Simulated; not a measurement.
# PtF2, a composed functional with spin-orbit coupling: a self-consistent calculation at fixed positions

Program: an electronic-structure code (development build), plane waves with its own PAW datasets. The cell is a known structure type with other elements put in, then strained and with its atoms displaced. It was generated, and needn't be a real material.

## Input

Lengths are in Å, energies in eV and positions fractional. Keys for the starting density, mixing and convergence are left out.

```yaml
crystal:
  lattice:
    - [-0.077182, 2.664751, 2.646422]
    - [2.614057, -0.133917, 2.703157]
    - [2.43324, 2.540669, 0.0469]
  atoms:
    - { symbol: Pt, position: [0.992086, 0.02392, 0.99984] }
    - { symbol: F, position: [0.222175, 0.234208, 0.26573] }
    - { symbol: F, position: [0.795242, 0.732936, 0.738953] }
kpoints:
  mp_grid: { grid: [4, 3, 4], shift: [0, 0, 0] }
magnetization:
  noncollinear: true
  spin_orbit: true
scf:
  occupations: { method: fermi_dirac }
hamiltonian:
  pseudopotentials: { kind: paw_fr }
  xc: { exchange: pbe, correlation: pbe, exx: { coeff: 0.128 } }
basis:
  ecutwfc: 420
```

## Result

The hybrid ran on the mesh above. Its free energy and density were then corrected to a 6×6×6 mesh, by adding the change that a PBE run showed between the two meshes.

- Free energy: -14157.5378 eV per cell, -4719.1793 eV per atom (its zero depends on the PAW datasets)
- Valence electrons: 32
- k-points at the start of the run: 26
- Spin: spinor wavefunctions, with every site's spin moment under 0.01 μB

Electrons near each atom are the smooth valence density's integral over a sphere (radii in Å: Pt 1.40, F 0.96). The spheres may overlap, only waves up to 11 Å⁻¹ are summed, and the values aren't ionic charges.

| Atom | Electrons |
|---|---|
| Pt 1 | 16.68 |
| F 2 | 6.73 |
| F 3 | 6.71 |

Long-wave Fourier components of the smooth valence density, as its integral over the cell times exp(-iG·r), in electrons:

| h k l | d, Å | Re | Im |
|---|---|---|---|
| 0 1 0 | 3.176 | 11.1 | -1.68 |
| 1 0 0 | 3.085 | 13.4 | 0.40 |
| 1 1 1 | 2.965 | 9.18 | -1.12 |
| 0 0 1 | 2.893 | 9.63 | 0.02 |
| 1 0 1 | 2.660 | -0.40 | 1.17 |
| 1 1 0 | 2.650 | -0.28 | -1.44 |
| 0 1 1 | 2.551 | -0.74 | -2.22 |
| 1 -1 0 | 1.939 | 13.1 | 0.01 |
| 0 1 -1 | 1.878 | 13.1 | -0.02 |
| 2 1 1 | 1.877 | 12.6 | -0.42 |
| 1 2 1 | 1.875 | 12.9 | -0.45 |
| 1 0 -1 | 1.803 | 11.9 | -0.01 |
| 1 1 2 | 1.757 | 12.0 | -0.39 |
| 1 -1 1 | 1.650 | 5.14 | 0.71 |

A later search on this cell and these settings reached a lower state, so the state above isn't the ground state.
